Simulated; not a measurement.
# LaFeGe2Si, PBE with spin-orbit coupling: a self-consistent calculation at fixed positions

Program: an electronic-structure code (development build), plane waves with its own PAW datasets. The cell is a crystal's, with a point defect. It was generated, and needn't be a real material.

## Input

Lengths are in Å, energies in eV and positions fractional. Keys for the starting density, mixing and convergence are left out.

```yaml
crystal:
  lattice:
    - [0.009511, 4.273911, -0.003451]
    - [4.532049, 0.009511, -0.039147]
    - [2.315489, 2.145652, -5.06008]
  atoms:
    - { symbol: La, position: [0.016201, 0.944133, 0.04696] }
    - { symbol: Fe, position: [0.700213, 0.656469, 0.686866], spin: 4, spin_axis: [0.38824, 0.35977, -0.84843] }
    - { symbol: Ge, position: [0.409392, 0.487102, 0.067846] }
    - { symbol: Si, position: [0.699112, 0.294481, 0.503748] }
    - { symbol: Ge, position: [0.210302, 0.727258, 0.460994] }
kpoints:
  mp_grid: { grid: [5, 5, 4], shift: [0.5, 0.0, 0.0] }
magnetization:
  noncollinear: true
  spin_orbit: true
scf:
  occupations: { method: fermi_dirac }
hamiltonian:
  pseudopotentials: { kind: paw_fr }
  xc: pbe
basis:
  ecutwfc: 420
```

## Result

- Free energy: -19961.5634 eV per cell, -3992.3127 eV per atom (its zero depends on the PAW datasets)
- Energy extrapolated to zero smearing: -19961.5213 eV per cell
- Valence electrons: 59
- k-points at the start of the run: 100
- Spin: spinor wavefunctions, with every site's spin moment under 0.01 μB

Electrons near each atom are the smooth valence density's integral over a sphere (radii in Å: La 1.40, Fe 1.40, Ge 1.40, Si 1.40). The spheres may overlap, only waves up to 11 Å⁻¹ are summed, and the values aren't ionic charges.

| Atom | Electrons |
|---|---|
| La 1 | 8.41 |
| Fe 2 | 16.59 |
| Ge 3 | 13.51 |
| Si 4 | 3.19 |
| Ge 5 | 13.28 |

Long-wave Fourier components of the smooth valence density, as its integral over the cell times exp(-iG·r), in electrons:

| h k l | d, Å | Re | Im |
|---|---|---|---|
| 0 0 1 | 5.038 | -1.61 | 3.05 |
| 0 1 1 | 4.160 | -6.92 | -15.5 |
| 0 1 0 | 4.106 | -15.0 | 21.5 |
| 1 0 1 | 3.937 | -20.2 | -4.54 |
| 1 0 0 | 3.932 | -5.34 | -2.95 |
| 1 1 1 | 3.116 | 16.1 | -7.09 |
| 1 -1 0 | 3.103 | 13.0 | -2.21 |
| 0 1 2 | 2.721 | 1.70 | 10.1 |
| 0 1 -1 | 2.676 | 4.32 | -8.68 |
| 1 1 2 | 2.666 | 16.9 | 14.6 |
| 1 -1 -1 | 2.655 | 11.3 | -2.51 |
| 1 0 2 | 2.643 | 9.07 | -10.2 |
| 1 0 -1 | 2.639 | 8.91 | 0.52 |
| 1 1 0 | 2.635 | 12.4 | 1.30 |

This state isn't known to be the ground state.
